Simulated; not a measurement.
# Pb2Ti2O6, r2SCAN: a self-consistent calculation at fixed positions

Program: an electronic-structure code (development build), plane waves with its own PAW datasets. The cell matches entry 2107529 of the Crystallography Open Database, at 1.023 times its volume per atom.

## Input

Lengths are in Å, energies in eV and positions fractional. Keys for the starting density, mixing and convergence are left out.

```yaml
crystal:
  lattice:
    - [3.99392763, 0.0, 0.0]
    - [0.0, 3.99392763, 0.0]
    - [0.0, 0.0, 7.98785527]
  atoms:
    - { symbol: Pb, position: [0.0, 0.0, 0.0] }
    - { symbol: Pb, position: [0.0, 0.0, 0.5] }
    - { symbol: Ti, position: [0.5, 0.5, 0.25] }
    - { symbol: Ti, position: [0.5, 0.5, 0.75] }
    - { symbol: O, position: [0.0, 0.5, 0.25] }
    - { symbol: O, position: [0.0, 0.5, 0.75] }
    - { symbol: O, position: [0.5, 0.0, 0.25] }
    - { symbol: O, position: [0.5, 0.0, 0.75] }
    - { symbol: O, position: [0.5, 0.5, 0.0] }
    - { symbol: O, position: [0.5, 0.5, 0.5] }
kpoints:
  mp_grid: { grid: [5, 5, 3], shift: [0.5, 0.5, 0.0] }
magnetization:
  spin_polarized: true
scf:
  occupations: { method: gaussian, width: 0.0154 }
hamiltonian:
  pseudopotentials: { kind: paw }
  xc: r2scan
basis:
  ecutwfc: 500
```

## Result

- Free energy: -32271.3875 eV per cell, -3227.1388 eV per atom (its zero depends on the PAW datasets)
- Energy extrapolated to zero smearing: -32271.3875 eV per cell
- Valence electrons: 88
- k-points at the start of the run: 12
- Spin: collinear, with every site's spin moment under 0.01 μB

Electrons near each atom are the smooth valence density's integral over a sphere (radii in Å: Pb 1.40, Ti 1.40, O 0.95). The spheres may overlap, only waves up to 11 Å⁻¹ are summed, and the values aren't ionic charges.

| Atom | Electrons |
|---|---|
| Pb 1 | 11.74 |
| Pb 2 | 11.74 |
| Ti 3 | 11.62 |
| Ti 4 | 11.62 |
| O 5 | 5.71 |
| O 6 | 5.71 |
| O 7 | 5.71 |
| O 8 | 5.71 |
| O 9 | 5.71 |
| O 10 | 5.71 |

Long-wave Fourier components of the smooth valence density, as its integral over the cell times exp(-iG·r), in electrons:

| h k l | d, Å | Re | Im |
|---|---|---|---|
| 0 0 2 | 3.994 | -8.70 | 0.00 |
| 0 1 0 | 3.994 | -8.70 | 0.00 |
| 1 0 0 | 3.994 | -8.70 | 0.00 |
| 0 1 2 | 2.824 | 18.8 | 0.00 |
| 0 1 -2 | 2.824 | 18.8 | 0.00 |
| 1 0 2 | 2.824 | 18.8 | 0.00 |
| 1 0 -2 | 2.824 | 18.8 | 0.00 |
| 1 1 0 | 2.824 | 18.8 | 0.00 |
| 1 -1 0 | 2.824 | 18.8 | 0.00 |
| 1 1 2 | 2.306 | 21.4 | 0.00 |
| 1 1 -2 | 2.306 | 21.4 | 0.00 |
| 1 -1 2 | 2.306 | 21.4 | 0.00 |
| 1 -1 -2 | 2.306 | 21.4 | 0.00 |
| 0 0 4 | 1.997 | 36.3 | 0.00 |

This state isn't known to be the ground state.
